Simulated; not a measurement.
# Sb3Rh3Mn3, PBE: a self-consistent calculation at fixed positions

Program: an electronic-structure code (development build), plane waves with its own PAW datasets. The cell is a slab in vacuum. It was generated, and needn't be a real material.

## Input

Lengths are in Å, energies in eV and positions fractional. Keys for the starting density, mixing and convergence are left out.

```yaml
crystal:
  lattice:
    - [4.332107, 0.0, 0.0]
    - [2.246149, 3.803332, 0.0]
    - [0.0, 0.0, 18.75065]
  atoms:
    - { symbol: Sb, position: [0.026491, 0.100346, 0.04721] }
    - { symbol: Sb, position: [0.343496, 0.515422, 0.247845] }
    - { symbol: Sb, position: [0.688268, 0.828654, 0.425344] }
    - { symbol: Rh, position: [0.352962, 0.460596, 0.09646] }
    - { symbol: Rh, position: [0.695162, 0.829172, 0.304854] }
    - { symbol: Rh, position: [0.025463, 0.167979, 0.485255] }
    - { symbol: Mn, position: [0.669791, 0.74118, 0.132669] }
    - { symbol: Mn, position: [0.085756, 0.144877, 0.339279] }
    - { symbol: Mn, position: [0.355801, 0.455369, 0.534044] }
kpoints:
  mp_grid: { grid: [5, 5, 1], shift: [0.0, 0.5, 0.0] }
magnetization:
  spin_polarized: false
scf:
  occupations: { method: fermi_dirac }
  lower_state_search: "off"
hamiltonian:
  pseudopotentials: { kind: paw }
  xc: pbe
basis:
  ecutwfc: 420
```

## Result

- Free energy: -50352.0300 eV per cell, -5594.6700 eV per atom (its zero depends on the PAW datasets)
- Energy extrapolated to zero smearing: -50351.6425 eV per cell
- Valence electrons: 141
- k-points at the start of the run: 13
- Spin: not polarised

Electrons near each atom are the smooth valence density's integral over a sphere (radii in Å: Sb 1.40, Rh 1.40, Mn 1.40). The spheres may overlap, only waves up to 11 Å⁻¹ are summed, and the values aren't ionic charges.

| Atom | Electrons |
|---|---|
| Sb 1 | 13.10 |
| Sb 2 | 13.09 |
| Sb 3 | 13.36 |
| Rh 4 | 16.33 |
| Rh 5 | 16.65 |
| Rh 6 | 16.17 |
| Mn 7 | 14.27 |
| Mn 8 | 14.42 |
| Mn 9 | 14.00 |

Long-wave Fourier components of the smooth valence density, as its integral over the cell times exp(-iG·r), in electrons:

| h k l | d, Å | Re | Im |
|---|---|---|---|
| 0 0 1 | 18.751 | -19.8 | -73.0 |
| 0 0 2 | 9.375 | 20.4 | -6.05 |
| 0 0 3 | 6.250 | -8.01 | -22.6 |
| 0 0 4 | 4.688 | 5.68 | -33.8 |
| 0 1 0 | 3.803 | -1.63 | 0.27 |
| 1 1 0 | 3.798 | -3.80 | -3.67 |
| 0 0 5 | 3.750 | -42.8 | -2.00 |
| 1 0 0 | 3.730 | -1.62 | -5.85 |
| 0 1 1 | 3.727 | 4.40 | 4.98 |
| 0 1 -1 | 3.727 | -20.4 | 8.04 |
| 1 1 1 | 3.723 | 5.42 | 15.4 |
| 1 1 -1 | 3.723 | 11.5 | -7.41 |
| 1 0 1 | 3.659 | -1.19 | 4.29 |
| 1 0 -1 | 3.659 | -10.7 | -7.23 |

This state isn't known to be the ground state.
